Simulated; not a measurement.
# Li3TmBi2, PBEsol +U: a self-consistent calculation at fixed positions

Program: an electronic-structure code (development build), plane waves with its own PAW datasets. The cell is a known structure type with other elements put in, then strained and with its atoms displaced. It was generated, and needn't be a real material.

## Input

Lengths are in Å, energies in eV and positions fractional. Keys for the starting density, mixing and convergence are left out.

```yaml
crystal:
  lattice:
    - [2.301457, 3.979997, -0.003086]
    - [-2.303017, 3.980898, 0.002947]
    - [-0.009574, -0.000127, 7.295839]
  atoms:
    - { symbol: Li, position: [0.341395, 0.342245, 0.659353] }
    - { symbol: Li, position: [0.64085, 0.705667, 0.350473] }
    - { symbol: Li, position: [0.998632, 0.002335, 0.495091] }
    - { symbol: Tm, position: [0.978561, 0.009075, 0.00174] }
    - { symbol: Bi, position: [0.343484, 0.321652, 0.241872] }
    - { symbol: Bi, position: [0.663818, 0.659548, 0.753861] }
kpoints:
  mp_grid: { grid: [5, 5, 3], shift: [0.0, 0.0, 0.0] }
magnetization:
  spin_polarized: false
scf:
  occupations: { method: fermi_dirac }
hamiltonian:
  pseudopotentials: { kind: paw }
  xc: pbesol
  hubbard:
    projectors: all-electron-ortho-atomic
    sites: [{ species: Tm, l: f, u_eff: 7.22 }]
basis:
  ecutwfc: 420
```

## Result

- Free energy: -37889.8580 eV per cell, -6314.9763 eV per atom (its zero depends on the PAW datasets)
- Energy extrapolated to zero smearing: -37889.7843 eV per cell
- Valence electrons: 62
- k-points at the start of the run: 38
- Spin: not polarised

Electrons near each atom are the smooth valence density's integral over a sphere (radii in Å: Li 1.40, Tm 1.40, Bi 1.40). The spheres may overlap, only waves up to 11 Å⁻¹ are summed, and the values aren't ionic charges.

| Atom | Electrons |
|---|---|
| Li 1 | 2.80 |
| Li 2 | 2.81 |
| Li 3 | 2.53 |
| Tm 4 | 20.77 |
| Bi 5 | 13.05 |
| Bi 6 | 13.05 |

Eigenvalues of the Hubbard occupation matrices (for one spin):

- Tm 4 4f: 0.32 1.00 1.00 1.00 1.00 1.00 1.00

Long-wave Fourier components of the smooth valence density, as its integral over the cell times exp(-iG·r), in electrons:

| h k l | d, Å | Re | Im |
|---|---|---|---|
| 0 0 1 | 7.296 | 16.5 | -0.21 |
| 0 1 0 | 3.986 | 8.37 | -1.38 |
| 1 0 0 | 3.985 | 6.47 | 2.56 |
| 1 1 0 | 3.980 | 8.22 | 1.24 |
| 0 0 2 | 3.648 | -1.20 | -0.68 |
| 0 1 1 | 3.502 | 2.51 | -3.11 |
| 1 0 -1 | 3.501 | 28.7 | 1.85 |
| 0 1 -1 | 3.495 | 28.7 | 0.29 |
| 1 1 -1 | 3.494 | 2.46 | 0.95 |
| 1 1 1 | 3.494 | 29.1 | 2.11 |
| 1 0 1 | 3.494 | 3.00 | 2.29 |
| 0 1 2 | 2.694 | 19.8 | -0.07 |
| 1 0 -2 | 2.694 | 27.9 | 2.18 |
| 1 1 -2 | 2.689 | 19.8 | 1.48 |

This state isn't known to be the ground state.
